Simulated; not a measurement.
# Ti4Sb2, PBE0: a self-consistent calculation at fixed positions

Program: an electronic-structure code (development build), plane waves with its own PAW datasets. The cell is a known structure type with other elements put in, at an estimated volume. It was generated, and needn't be a real material.

## Input

Lengths are in Å, energies in eV and positions fractional. Keys for the starting density, mixing and convergence are left out.

```yaml
crystal:
  lattice:
    - [4.1303267, 0.0, 0.0]
    - [0.0, 4.1303267, 0.0]
    - [0.0, 0.0, 6.30205942]
  atoms:
    - { symbol: Ti, position: [0.0, 0.0, 0.0], spin: 1.0 }
    - { symbol: Ti, position: [0.5, 0.5, 0.0], spin: 1.0 }
    - { symbol: Ti, position: [0.0, 0.5, 0.27], spin: 1.0 }
    - { symbol: Ti, position: [0.5, 0.0, 0.73], spin: 1.0 }
    - { symbol: Sb, position: [0.0, 0.5, 0.7] }
    - { symbol: Sb, position: [0.5, 0.0, 0.3] }
kpoints:
  mp_grid: { grid: [4, 4, 3], shift: [0, 0, 0] }
magnetization:
  spin_polarized: true
scf:
  occupations: { method: cold, width: 0.154 }
hamiltonian:
  pseudopotentials: { kind: paw }
  xc: pbe0
basis:
  ecutwfc: 420
```

## Result

- Free energy: -22974.4416 eV per cell, -3829.0736 eV per atom (its zero depends on the PAW datasets)
- Energy extrapolated to zero smearing: -22974.4413 eV per cell
- Valence electrons: 78
- k-points at the start of the run: 12
- Spin: collinear
- Total spin moment of the cell: about 2.6 μB

Electrons near each atom are the smooth valence density's integral over a sphere (radii in Å: Ti 1.40, Sb 1.40). The spheres may overlap, only waves up to 11 Å⁻¹ are summed, and the values aren't ionic charges. The spin moments are the program's own, from other spheres that don't overlap.

| Atom | Electrons | Spin moment, μB |
|---|---|---|
| Ti 1 | 11.25 | 0.01 |
| Ti 2 | 11.25 | 0.01 |
| Ti 3 | 11.06 | 1.05 |
| Ti 4 | 11.06 | 1.05 |
| Sb 5 | 13.41 | -0.05 |
| Sb 6 | 13.41 | -0.05 |

Long-wave Fourier components of the smooth valence density, as its integral over the cell times exp(-iG·r), in electrons:

| h k l | d, Å | Re | Im |
|---|---|---|---|
| 0 0 1 | 6.302 | 10.5 | 0.00 |
| 0 1 1 | 3.454 | 0.00 | -2.79 |
| 0 1 -1 | 3.454 | 0.00 | 2.79 |
| 1 0 1 | 3.454 | 0.00 | 2.79 |
| 1 0 -1 | 3.454 | 0.00 | -2.79 |
| 0 0 2 | 3.151 | -14.3 | 0.00 |
| 1 1 0 | 2.921 | -17.5 | 0.00 |
| 1 -1 0 | 2.921 | -17.5 | 0.00 |
| 1 1 1 | 2.650 | 19.5 | 0.00 |
| 1 1 -1 | 2.650 | 19.5 | 0.00 |
| 1 -1 1 | 2.650 | 19.5 | 0.00 |
| 1 -1 -1 | 2.650 | 19.5 | 0.00 |
| 0 1 2 | 2.505 | 0.00 | 5.96 |
| 0 1 -2 | 2.505 | 0.00 | -5.96 |

This state isn't known to be the ground state.
